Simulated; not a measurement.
# P10Si6, a composed functional: a self-consistent calculation at fixed positions

Program: an electronic-structure code (development build), plane waves with its own PAW datasets. The cell is a known structure type with other elements put in, at an estimated volume. It was generated, and needn't be a real material.

## Input

Lengths are in Å, energies in eV and positions fractional. Keys for the starting density, mixing and convergence are left out.

```yaml
crystal:
  lattice:
    - [3.799854, 6.58154, 0.0]
    - [-3.799854, 6.58154, 0.0]
    - [0.0, 0.0, 5.758671]
  atoms:
    - { symbol: P, position: [0.3333, 0.3334, 0.0] }
    - { symbol: P, position: [0.6666, 0.6667, 0.5] }
    - { symbol: P, position: [0.6667, 0.6666, 0.0] }
    - { symbol: P, position: [0.3334, 0.3333, 0.5] }
    - { symbol: Si, position: [0.6047, 0.3953, 0.25] }
    - { symbol: Si, position: [0.6047, 0.0, 0.75] }
    - { symbol: Si, position: [0.0, 0.6047, 0.25] }
    - { symbol: Si, position: [0.3953, 0.6047, 0.75] }
    - { symbol: Si, position: [0.3953, 0.0, 0.25] }
    - { symbol: Si, position: [0.0, 0.3953, 0.75] }
    - { symbol: P, position: [0.2415, 0.7585, 0.25] }
    - { symbol: P, position: [0.2415, 0.0, 0.75] }
    - { symbol: P, position: [0.0, 0.2415, 0.25] }
    - { symbol: P, position: [0.7585, 0.2415, 0.75] }
    - { symbol: P, position: [0.7585, 0.0, 0.25] }
    - { symbol: P, position: [0.0, 0.7585, 0.75] }
kpoints:
  mp_grid: { grid: [3, 3, 3], shift: [0.0, 0.0, 0.0] }
magnetization:
  spin_polarized: false
scf:
  occupations: { method: fermi_dirac, width: 0.0355 }
  lower_state_search: "off"
hamiltonian:
  pseudopotentials: { kind: paw }
  xc:
    exchange: { pbe: { weight: 1.0, kappa: 0.78, mu: 0.2607 } }
    correlation: pbesol
total_charge: 2
basis:
  ecutwfc: 420
```

## Result

- Free energy: -11518.1861 eV per cell, -719.8866 eV per atom (its zero depends on the PAW datasets)
- Energy extrapolated to zero smearing: -11518.1517 eV per cell
- Valence electrons: 72
- k-points at the start of the run: 10
- Spin: not polarised

Electrons near each atom are the smooth valence density's integral over a sphere (radii in Å: P 1.39, Si 1.40). The spheres may overlap, only waves up to 11 Å⁻¹ are summed, and the values aren't ionic charges.

| Atom | Electrons |
|---|---|
| P 1 | 4.18 |
| P 2 | 4.18 |
| P 3 | 4.18 |
| P 4 | 4.18 |
| Si 5 | 2.94 |
| Si 6 | 2.94 |
| Si 7 | 2.94 |
| Si 8 | 2.94 |
| Si 9 | 2.94 |
| Si 10 | 2.94 |
| P 11 | 4.01 |
| P 12 | 4.01 |
| P 13 | 4.01 |
| P 14 | 4.01 |
| P 15 | 4.01 |
| P 16 | 4.01 |

Long-wave Fourier components of the smooth valence density, as its integral over the cell times exp(-iG·r), in electrons:

| h k l | d, Å | Re | Im |
|---|---|---|---|
| 0 1 0 | 6.582 | -2.65 | 0.00 |
| 1 0 0 | 6.582 | -2.65 | 0.00 |
| 1 1 0 | 6.582 | -2.64 | 0.00 |
| 1 -1 0 | 3.800 | 1.27 | 0.00 |
| 1 2 0 | 3.800 | 1.27 | 0.00 |
| 2 1 0 | 3.800 | 1.27 | 0.00 |
| 0 2 0 | 3.291 | -4.34 | 0.00 |
| 2 0 0 | 3.291 | -4.34 | 0.00 |
| 2 2 0 | 3.291 | -4.35 | 0.00 |
| 1 -1 1 | 3.172 | 2.16 | 0.00 |
| 1 -1 -1 | 3.172 | -2.16 | 0.00 |
| 1 2 1 | 3.172 | 2.16 | 0.00 |
| 1 2 -1 | 3.172 | -2.16 | 0.00 |
| 2 1 1 | 3.172 | -2.16 | 0.00 |

This state isn't known to be the ground state.
